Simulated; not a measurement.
# P2Cs2H4O8, a composed functional: a self-consistent calculation at fixed positions

Program: an electronic-structure code (development build), plane waves with its own PAW datasets. The cell is a known structure type with other elements put in, at an estimated volume, with no exact symmetry. It was generated, and needn't be a real material.

## Input

Lengths are in Å, energies in eV and positions fractional. Keys for the starting density, mixing and convergence are left out.

```yaml
crystal:
  lattice:
    - [6.33552369, 0.01143427, 4.43015309]
    - [0.00819382, 6.36001905, 0.00447829]
    - [-1.72906217, 0.00119934, 4.57039616]
  atoms:
    - { symbol: P, position: [0.242565, 0.759507, 0.273922] }
    - { symbol: P, position: [0.751831, 0.262284, 0.703551] }
    - { symbol: Cs, position: [0.252261, 0.229844, 0.782344] }
    - { symbol: Cs, position: [0.733735, 0.748921, 0.214472] }
    - { symbol: H, position: [0.418745, 0.751063, 0.771837] }
    - { symbol: H, position: [0.583473, 0.224611, 0.201869] }
    - { symbol: O, position: [0.403079, 0.750651, 0.995227] }
    - { symbol: O, position: [0.594688, 0.246801, 0.02817] }
    - { symbol: O, position: [0.335852, 0.743343, 0.536021] }
    - { symbol: O, position: [0.663147, 0.251894, 0.465291] }
    - { symbol: H, position: [0.99502, 0.490699, 0.477965] }
    - { symbol: H, position: [0.005968, 0.001643, 0.506755] }
    - { symbol: O, position: [0.135622, 0.535844, 0.27296] }
    - { symbol: O, position: [0.872774, 0.057741, 0.698889] }
    - { symbol: O, position: [0.859874, 0.457167, 0.739952] }
    - { symbol: O, position: [0.129839, 0.951646, 0.296295] }
kpoints:
  mp_grid: { grid: [3, 3, 4], shift: [0.5, 0.0, 0.5] }
magnetization:
  spin_polarized: false
scf:
  occupations: { method: fermi_dirac }
  lower_state_search: "off"
hamiltonian:
  pseudopotentials: { kind: paw }
  xc: { exchange: { rpw86: 0.55, pbe: 0.45 }, correlation: lda }
basis:
  ecutwfc: 420
```

## Result

- Free energy: -17784.8411 eV per cell, -1111.5526 eV per atom (its zero depends on the PAW datasets)
- Energy extrapolated to zero smearing: -17784.8411 eV per cell
- Valence electrons: 80
- k-points at the start of the run: 18
- Spin: not polarised

Electrons near each atom are the smooth valence density's integral over a sphere (radii in Å: P 1.39, Cs 1.40, H 0.66, O 0.95). The spheres may overlap, only waves up to 11 Å⁻¹ are summed, and the values aren't ionic charges.

| Atom | Electrons |
|---|---|
| P 1 | 8.75 |
| P 2 | 8.85 |
| Cs 3 | 6.70 |
| Cs 4 | 6.70 |
| H 5 | 0.84 |
| H 6 | 1.45 |
| O 7 | 5.96 |
| O 8 | 6.06 |
| O 9 | 5.83 |
| O 10 | 5.94 |
| H 11 | 0.58 |
| H 12 | 0.70 |
| O 13 | 5.80 |
| O 14 | 5.89 |
| O 15 | 5.89 |
| O 16 | 6.00 |

Long-wave Fourier components of the smooth valence density, as its integral over the cell times exp(-iG·r), in electrons:

| h k l | d, Å | Re | Im |
|---|---|---|---|
| 1 0 0 | 7.493 | -0.47 | -0.05 |
| 0 1 0 | 6.360 | 0.39 | -0.60 |
| 1 1 0 | 4.856 | 15.8 | -1.80 |
| 1 -1 0 | 4.842 | -15.4 | -0.40 |
| 0 0 1 | 4.736 | -4.23 | -0.85 |
| 1 0 1 | 4.540 | -15.3 | 0.86 |
| 0 1 -1 | 3.799 | -15.5 | 0.25 |
| 0 1 1 | 3.798 | 12.9 | 0.59 |
| 2 0 0 | 3.747 | -14.4 | -0.90 |
| 1 1 1 | 3.698 | -0.23 | -0.21 |
| 1 -1 1 | 3.692 | -0.25 | -0.18 |
| 1 0 -1 | 3.621 | 0.04 | -0.85 |
| 2 0 1 | 3.369 | -16.9 | -0.38 |
| 2 1 0 | 3.232 | -10.9 | -0.43 |

This state isn't known to be the ground state.
